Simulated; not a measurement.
# UCu2Si2, a composed functional: a self-consistent calculation at fixed positions

Program: an electronic-structure code (development build), plane waves with its own PAW datasets. The cell is a known structure type with other elements put in, at an estimated volume. It was generated, and needn't be a real material.

## Input

Lengths are in Å, energies in eV and positions fractional. Keys for the starting density, mixing and convergence are left out.

```yaml
crystal:
  lattice:
    - [0.0, 4.03254298, 0.0]
    - [4.03254298, 0.0, 0.0]
    - [2.01627199, 2.01627199, -5.04208752]
  atoms:
    - { symbol: U, position: [0.0, 0.0, 0.0] }
    - { symbol: Cu, position: [0.75, 0.25, 0.5] }
    - { symbol: Cu, position: [0.25, 0.75, 0.5] }
    - { symbol: Si, position: [0.383, 0.383, 0.234] }
    - { symbol: Si, position: [0.617, 0.617, 0.766] }
kpoints:
  mp_grid: { grid: [5, 5, 4], shift: [0.5, 0.5, 0.0] }
magnetization:
  spin_polarized: false
scf:
  occupations: { method: fermi_dirac, width: 0.0147 }
  lower_state_search: "off"
hamiltonian:
  pseudopotentials: { kind: paw }
  xc: { exchange: rpbe, correlation: lda }
basis:
  ecutwfc: 420
```

## Result

- Free energy: -28849.1344 eV per cell, -5769.8269 eV per atom (its zero depends on the PAW datasets)
- Energy extrapolated to zero smearing: -28849.1284 eV per cell
- Valence electrons: 60
- k-points at the start of the run: 33
- Spin: not polarised

Electrons near each atom are the smooth valence density's integral over a sphere (radii in Å: U 1.40, Cu 1.40, Si 1.40). The spheres may overlap, only waves up to 11 Å⁻¹ are summed, and the values aren't ionic charges.

| Atom | Electrons |
|---|---|
| U 1 | 10.87 |
| Cu 2 | 18.74 |
| Cu 3 | 18.74 |
| Si 4 | 3.68 |
| Si 5 | 3.68 |

Long-wave Fourier components of the smooth valence density, as the integral over the cell of the density times exp(-iG·r), in electrons:

| h k l | d, Å | Re | Im |
|---|---|---|---|
| 0 0 1 | 5.042 | -23.9 | 0.00 |
| 0 1 0 | 3.744 | 4.71 | 0.00 |
| 0 1 1 | 3.744 | 4.71 | 0.00 |
| 1 0 0 | 3.744 | 4.71 | 0.00 |
| 1 0 1 | 3.744 | 4.71 | 0.00 |
| 1 1 1 | 2.851 | -21.7 | 0.00 |
| 1 -1 0 | 2.851 | -21.7 | 0.00 |
| 0 1 2 | 2.582 | 4.92 | 0.00 |
| 1 0 2 | 2.582 | 4.92 | 0.00 |
| 0 1 -1 | 2.582 | 4.92 | 0.00 |
| 1 0 -1 | 2.582 | 4.92 | 0.00 |
| 0 0 2 | 2.521 | 29.4 | 0.00 |
| 1 1 0 | 2.482 | 30.3 | 0.00 |
| 1 1 2 | 2.482 | 30.3 | 0.00 |

This state isn't known to be the ground state.
